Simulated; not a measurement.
# Pb6Sr3Al6, a composed functional: a self-consistent calculation at fixed positions

Program: an electronic-structure code (development build), plane waves with its own PAW datasets. The cell is a slab in vacuum. It was generated, and needn't be a real material.

## Input

Lengths are in Å, energies in eV and positions fractional. Keys for the starting density, mixing and convergence are left out.

```yaml
crystal:
  lattice:
    - [4.368304, 0.0, 0.0]
    - [2.028247, -6.312009, 0.0]
    - [0.0, 0.0, 23.302366]
  atoms:
    - { symbol: Pb, position: [0.298159, 0.322769, 0.046691] }
    - { symbol: Pb, position: [0.120403, 0.584533, 0.226315] }
    - { symbol: Pb, position: [0.888702, 0.843663, 0.402055] }
    - { symbol: Pb, position: [0.538011, 0.890667, 0.091953] }
    - { symbol: Pb, position: [0.282923, 0.168714, 0.27208] }
    - { symbol: Pb, position: [0.085293, 0.428302, 0.446301] }
    - { symbol: Sr, position: [0.809356, 0.233699, 0.155179] }
    - { symbol: Sr, position: [0.581882, 0.479796, 0.333663] }
    - { symbol: Sr, position: [0.386814, 0.765637, 0.517002] }
    - { symbol: Al, position: [0.717836, 0.53057, 0.020929] }
    - { symbol: Al, position: [0.495697, 0.799847, 0.204771] }
    - { symbol: Al, position: [0.283097, 0.073451, 0.385956] }
    - { symbol: Al, position: [0.097179, 0.669961, 0.112189] }
    - { symbol: Al, position: [0.900234, 0.920519, 0.291729] }
    - { symbol: Al, position: [0.655495, 0.199904, 0.472491] }
kpoints:
  mp_grid: { grid: [4, 3, 1], shift: [0.5, 0.0, 0.0] }
magnetization:
  spin_polarized: false
scf:
  occupations: { method: fermi_dirac }
  lower_state_search: "off"
hamiltonian:
  pseudopotentials: { kind: paw }
  xc: { exchange: r2scan, correlation: pbe }
basis:
  ecutwfc: 500
```

## Result

- Free energy: -85416.6840 eV per cell, -5694.4456 eV per atom (its zero depends on the PAW datasets)
- Energy extrapolated to zero smearing: -85416.6084 eV per cell
- Valence electrons: 132
- k-points at the start of the run: 6
- Spin: not polarised

Electrons near each atom are the smooth valence density's integral over a sphere (radii in Å: Pb 1.40, Sr 1.40, Al 1.40). The spheres may overlap, only waves up to 11 Å⁻¹ are summed, and the values aren't ionic charges.

| Atom | Electrons |
|---|---|
| Pb 1 | 12.30 |
| Pb 2 | 12.47 |
| Pb 3 | 12.41 |
| Pb 4 | 12.34 |
| Pb 5 | 12.39 |
| Pb 6 | 12.36 |
| Sr 7 | 8.06 |
| Sr 8 | 8.10 |
| Sr 9 | 7.97 |
| Al 10 | 1.98 |
| Al 11 | 2.18 |
| Al 12 | 2.20 |
| Al 13 | 2.22 |
| Al 14 | 2.19 |
| Al 15 | 2.02 |

Long-wave Fourier components of the smooth valence density, as its integral over the cell times exp(-iG·r), in electrons:

| h k l | d, Å | Re | Im |
|---|---|---|---|
| 0 0 1 | 23.302 | -8.41 | -77.4 |
| 0 0 2 | 11.651 | 8.26 | -1.19 |
| 0 0 3 | 7.768 | -5.57 | -24.2 |
| 0 1 0 | 6.312 | -8.95 | -1.81 |
| 0 1 1 | 6.093 | -0.69 | -7.45 |
| 0 1 -1 | 6.093 | 7.93 | -15.6 |
| 0 0 4 | 5.826 | 8.65 | -4.45 |
| 0 1 2 | 5.550 | -2.95 | -0.34 |
| 0 1 -2 | 5.550 | 0.24 | 9.71 |
| 0 1 3 | 4.899 | 2.69 | -13.6 |
| 0 1 -3 | 4.899 | -2.40 | -5.01 |
| 0 0 5 | 4.660 | -5.16 | -25.5 |
| 0 1 4 | 4.281 | -18.6 | -16.0 |
| 0 1 -4 | 4.281 | -8.37 | -0.06 |

This state isn't known to be the ground state.
